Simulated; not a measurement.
# W2La2Zn2Te6, r2SCAN: a self-consistent calculation at fixed positions

Program: an electronic-structure code (development build), plane waves with its own PAW datasets. The cell is a known structure type with other elements put in, at an estimated volume. It was generated, and needn't be a real material.

## Input

Lengths are in Å, energies in eV and positions fractional. Keys for the starting density, mixing and convergence are left out.

```yaml
crystal:
  lattice:
    - [4.321181, 0.0, 0.0]
    - [2.160591, -7.915895, 0.0]
    - [0.0, 0.0, -11.512037]
  atoms:
    - { symbol: W, position: [0.74199, 0.51602, 0.75] }
    - { symbol: W, position: [0.25801, 0.48398, 0.25] }
    - { symbol: La, position: [0.0, 0.0, 0.0] }
    - { symbol: La, position: [0.0, 0.0, 0.5] }
    - { symbol: Zn, position: [0.45906, 0.08188, 0.75] }
    - { symbol: Zn, position: [0.54094, 0.91812, 0.25] }
    - { symbol: Te, position: [0.37257, 0.25486, 0.93407] }
    - { symbol: Te, position: [0.62743, 0.74514, 0.43407] }
    - { symbol: Te, position: [0.62743, 0.74514, 0.06593] }
    - { symbol: Te, position: [0.37257, 0.25486, 0.56593] }
    - { symbol: Te, position: [0.05849, 0.88302, 0.75] }
    - { symbol: Te, position: [0.94151, 0.11698, 0.25] }
kpoints:
  mp_grid: { grid: [4, 3, 2], shift: [0.5, 0.0, 0.0] }
magnetization:
  spin_polarized: false
scf:
  occupations: { method: cold, width: 0.0898 }
  lower_state_search: "off"
hamiltonian:
  pseudopotentials: { kind: paw }
  xc: r2scan
basis:
  ecutwfc: 500
```

## Result

- Free energy: -81935.6448 eV per cell, -6827.9704 eV per atom (its zero depends on the PAW datasets)
- Energy extrapolated to zero smearing: -81935.6352 eV per cell
- Valence electrons: 170
- k-points at the start of the run: 12
- Spin: not polarised

Electrons near each atom are the smooth valence density's integral over a sphere (radii in Å: W 1.40, La 1.40, Zn 1.40, Te 1.40). The spheres may overlap, only waves up to 11 Å⁻¹ are summed, and the values aren't ionic charges.

| Atom | Electrons |
|---|---|
| W 1 | 11.70 |
| W 2 | 11.70 |
| La 3 | 8.31 |
| La 4 | 8.31 |
| Zn 5 | 11.41 |
| Zn 6 | 11.41 |
| Te 7 | 14.20 |
| Te 8 | 14.20 |
| Te 9 | 14.20 |
| Te 10 | 14.20 |
| Te 11 | 14.27 |
| Te 12 | 14.27 |

Long-wave Fourier components of the smooth valence density, as its integral over the cell times exp(-iG·r), in electrons:

| h k l | d, Å | Re | Im |
|---|---|---|---|
| 0 1 0 | 7.916 | 32.9 | 0.00 |
| 0 1 1 | 6.523 | 12.2 | 0.00 |
| 0 1 -1 | 6.523 | -12.2 | 0.00 |
| 0 0 2 | 5.756 | -18.5 | 0.00 |
| 0 1 2 | 4.655 | -3.08 | 0.00 |
| 0 1 -2 | 4.655 | -3.08 | 0.00 |
| 1 0 0 | 4.169 | -18.4 | 0.00 |
| 1 1 0 | 4.169 | -18.4 | 0.00 |
| 0 2 0 | 3.958 | -3.83 | 0.00 |
| 1 0 1 | 3.920 | 7.87 | 0.00 |
| 1 0 -1 | 3.920 | -7.87 | 0.00 |
| 1 1 1 | 3.920 | -7.88 | 0.00 |
| 1 1 -1 | 3.920 | 7.88 | 0.00 |
| 0 2 1 | 3.743 | -3.66 | 0.00 |

This state isn't known to be the ground state.
